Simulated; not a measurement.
# Au3Y3Ge3, r2SCAN: a self-consistent calculation at fixed positions

Program: an electronic-structure code (development build), plane waves with its own PAW datasets. The cell is a known structure type with other elements put in, then strained and with its atoms displaced. It was generated, and needn't be a real material.

## Input

Lengths are in Å, energies in eV and positions fractional. Keys for the starting density, mixing and convergence are left out.

```yaml
crystal:
  lattice:
    - [6.878348, 0.086238, -0.377318]
    - [-3.364489, 5.886072, 0.220444]
    - [-0.218383, 0.021243, 4.196698]
  atoms:
    - { symbol: Au, position: [0.990485, 0.991315, 0.987767] }
    - { symbol: "Y", position: [0.591741, 0.977971, 0.996117] }
    - { symbol: "Y", position: [0.400166, 0.410244, 0.007699] }
    - { symbol: "Y", position: [0.003138, 0.606526, 0.017749] }
    - { symbol: Ge, position: [0.24894, 0.991936, 0.491217] }
    - { symbol: Ge, position: [0.771526, 0.741571, 0.496266] }
    - { symbol: Ge, position: [0.007249, 0.267975, 0.447066] }
    - { symbol: Au, position: [0.321279, 0.640548, 0.548939] }
    - { symbol: Au, position: [0.651328, 0.31985, 0.470782] }
kpoints:
  mp_grid: { grid: [3, 3, 4], shift: [0.5, 0.0, 0.5] }
magnetization:
  spin_polarized: false
scf:
  occupations: { method: fermi_dirac }
  lower_state_search: "off"
hamiltonian:
  pseudopotentials: { kind: paw }
  xc: r2scan
basis:
  ecutwfc: 500
```

## Result

- Free energy: -63983.0010 eV per cell, -7109.2223 eV per atom (its zero depends on the PAW datasets)
- Energy extrapolated to zero smearing: -63982.9451 eV per cell
- Valence electrons: 132
- k-points at the start of the run: 18
- Spin: not polarised

Electrons near each atom are the smooth valence density's integral over a sphere (radii in Å: Au 1.40, Y 1.40, Ge 1.40). The spheres may overlap, only waves up to 11 Å⁻¹ are summed, and the values aren't ionic charges.

| Atom | Electrons |
|---|---|
| Au 1 | 18.22 |
| Y 2 | 8.99 |
| Y 3 | 9.08 |
| Y 4 | 9.04 |
| Ge 5 | 13.11 |
| Ge 6 | 13.14 |
| Ge 7 | 13.19 |
| Au 8 | 18.27 |
| Au 9 | 18.20 |

Long-wave Fourier components of the smooth valence density, as the integral over the cell of the density times exp(-iG·r), in electrons:

| h k l | d, Å | Re | Im |
|---|---|---|---|
| 1 0 0 | 5.997 | 8.29 | -1.70 |
| 0 1 0 | 5.928 | 3.73 | 1.36 |
| 1 -1 0 | 5.864 | 7.45 | -0.69 |
| 0 0 1 | 4.178 | -25.6 | -2.68 |
| 1 0 -1 | 3.578 | 6.06 | 5.12 |
| 1 -1 -1 | 3.571 | 15.9 | 2.60 |
| 1 1 0 | 3.462 | 19.3 | -0.74 |
| 0 1 1 | 3.435 | 5.59 | 3.19 |
| 2 -1 0 | 3.424 | 23.8 | 9.54 |
| 0 1 -1 | 3.395 | 21.8 | 2.63 |
| 1 -2 0 | 3.385 | 17.1 | -13.9 |
| 1 0 1 | 3.296 | 14.9 | -1.61 |
| 1 -1 1 | 3.256 | 8.34 | 3.75 |
| 2 0 0 | 2.999 | -0.02 | 1.07 |

This state isn't known to be the ground state.
